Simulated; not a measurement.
# PO4, a composed functional: a self-consistent calculation at fixed positions

Program: an electronic-structure code (development build), plane waves with its own PAW datasets. The system is an isolated atom, molecule or cluster in a periodic box.

## Input

Lengths are in Å, energies in eV and positions fractional. Keys for the starting density, mixing and convergence are left out.

```yaml
crystal:
  lattice:
    - [10.543416, 0.0, 0.0]
    - [0.0, 10.555108, 0.0]
    - [0.0, 0.0, 10.407065]
  atoms:
    - { symbol: P, position: [0.507614799, 0.482234828, 0.533459974] }
    - { symbol: O, position: [0.385473045, 0.428876511, 0.59852366] }
    - { symbol: O, position: [0.484186209, 0.518336124, 0.390523418] }
    - { symbol: O, position: [0.614526955, 0.385046043, 0.536083593] }
    - { symbol: O, position: [0.549666679, 0.614953957, 0.609476582] }
kpoints:
  mp_grid: { grid: [1, 1, 1], shift: [0.0, 0.0, 0.0] }
magnetization:
  spin_polarized: false
scf:
  occupations: { method: fermi_dirac }
  lower_state_search: "off"
hamiltonian:
  pseudopotentials: { kind: paw }
  xc: { exchange: pbe, correlation: lyp }
total_charge: 1
basis:
  ecutwfc: 420
```

## Result

- Free energy: -3011.8282 eV per cell, -602.3656 eV per atom (its zero depends on the PAW datasets)
- Energy extrapolated to zero smearing: -3011.6377 eV per cell
- Valence electrons: 28
- k-points at the start of the run: 1
- Spin: not polarised

Electrons near each atom are the smooth valence density's integral over a sphere (radii in Å: P 1.39, O 0.95). The spheres may overlap, only waves up to 11 Å⁻¹ are summed, and the values aren't ionic charges.

| Atom | Electrons |
|---|---|
| P 1 | 8.88 |
| O 2 | 5.46 |
| O 3 | 5.46 |
| O 4 | 5.51 |
| O 5 | 5.32 |

Long-wave Fourier components of the smooth valence density, as its integral over the cell times exp(-iG·r), in electrons:

| h k l | d, Å | Re | Im |
|---|---|---|---|
| 0 1 0 | 10.555 | -23.5 | -2.30 |
| 1 0 0 | 10.543 | -23.8 | 1.38 |
| 0 0 1 | 10.407 | -23.1 | 5.45 |
| 1 1 0 | 7.460 | 19.9 | 0.52 |
| 1 -1 0 | 7.460 | 20.3 | -1.20 |
| 0 1 1 | 7.411 | 19.7 | -1.10 |
| 0 1 -1 | 7.411 | 18.9 | 6.40 |
| 1 0 1 | 7.407 | 19.3 | -5.64 |
| 1 0 -1 | 7.407 | 19.6 | 2.30 |
| 1 1 1 | 6.063 | -16.7 | 0.81 |
| 1 1 -1 | 6.063 | -16.6 | -2.09 |
| 1 -1 1 | 6.063 | -16.3 | 5.70 |
| 1 -1 -1 | 6.063 | -16.0 | -1.63 |
| 0 2 0 | 5.278 | 12.8 | 3.66 |

This state isn't known to be the ground state.
